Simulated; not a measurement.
# As6Pt8, PBE: a self-consistent calculation at fixed positions

Program: an electronic-structure code (development build), plane waves with its own PAW datasets. The cell is a known structure type with other elements put in, then strained and with its atoms displaced. It was generated, and needn't be a real material.

## Input

Lengths are in Å, energies in eV and positions fractional. Keys for the starting density, mixing and convergence are left out.

```yaml
crystal:
  lattice:
    - [0.066693, 3.614235, -0.023977]
    - [6.770093, -1.672218, -0.065124]
    - [1.772762, 0.097259, -9.356578]
  atoms:
    - { symbol: As, position: [0.067494, 0.102646, 0.745963] }
    - { symbol: As, position: [0.943764, 0.858447, 0.237766] }
    - { symbol: Pt, position: [0.982153, 0.984715, 0.014906] }
    - { symbol: As, position: [0.844203, 0.700004, 0.653729] }
    - { symbol: As, position: [0.192118, 0.359955, 0.330954] }
    - { symbol: Pt, position: [0.042057, 0.010772, 0.507095] }
    - { symbol: Pt, position: [0.42612, 0.905282, 0.725832] }
    - { symbol: Pt, position: [0.544434, 0.098786, 0.288151] }
    - { symbol: Pt, position: [0.231447, 0.447568, 0.806776] }
    - { symbol: Pt, position: [0.704429, 0.550933, 0.18215] }
    - { symbol: As, position: [0.407262, 0.717794, 0.995872] }
    - { symbol: As, position: [0.573279, 0.296724, 0.003683] }
    - { symbol: Pt, position: [0.606262, 0.328164, 0.545881] }
    - { symbol: Pt, position: [0.345213, 0.671041, 0.425036] }
kpoints:
  mp_grid: { grid: [5, 3, 2], shift: [0.5, 0.0, 0.5] }
magnetization:
  spin_polarized: false
scf:
  occupations: { method: fermi_dirac }
  lower_state_search: "off"
hamiltonian:
  pseudopotentials: { kind: paw }
  xc: pbe
basis:
  ecutwfc: 420
```

## Result

- Free energy: -129317.3923 eV per cell, -9236.9566 eV per atom (its zero depends on the PAW datasets)
- Energy extrapolated to zero smearing: -129317.2834 eV per cell
- Valence electrons: 234
- k-points at the start of the run: 15
- Spin: not polarised

Electrons near each atom are the smooth valence density's integral over a sphere (radii in Å: As 1.40, Pt 1.40). The spheres may overlap, only waves up to 11 Å⁻¹ are summed, and the values aren't ionic charges.

| Atom | Electrons |
|---|---|
| As 1 | 14.95 |
| As 2 | 14.96 |
| Pt 3 | 17.38 |
| As 4 | 14.49 |
| As 5 | 14.58 |
| Pt 6 | 17.35 |
| Pt 7 | 17.63 |
| Pt 8 | 17.16 |
| Pt 9 | 16.98 |
| Pt 10 | 17.42 |
| As 11 | 14.26 |
| As 12 | 14.04 |
| Pt 13 | 16.92 |
| Pt 14 | 16.98 |

Long-wave Fourier components of the smooth valence density, as its integral over the cell times exp(-iG·r), in electrons:

| h k l | d, Å | Re | Im |
|---|---|---|---|
| 0 0 1 | 9.335 | -11.0 | -3.60 |
| 0 1 0 | 6.667 | 12.6 | 5.04 |
| 0 1 1 | 6.014 | -1.94 | 10.6 |
| 0 1 -1 | 4.982 | -2.58 | -3.04 |
| 0 0 2 | 4.668 | -8.51 | -2.74 |
| 0 1 2 | 4.235 | 12.2 | -10.5 |
| 1 0 0 | 3.518 | -6.18 | -10.0 |
| 0 1 -2 | 3.513 | -15.4 | 3.55 |
| 1 -1 0 | 3.456 | 28.5 | -6.88 |
| 1 0 1 | 3.364 | 11.5 | 11.9 |
| 0 2 1 | 3.356 | -2.46 | 6.17 |
| 0 2 0 | 3.334 | 9.06 | 6.69 |
| 1 -1 -1 | 3.283 | 13.4 | 5.45 |
| 1 0 -1 | 3.224 | -20.0 | -0.26 |

This state isn't known to be the ground state.
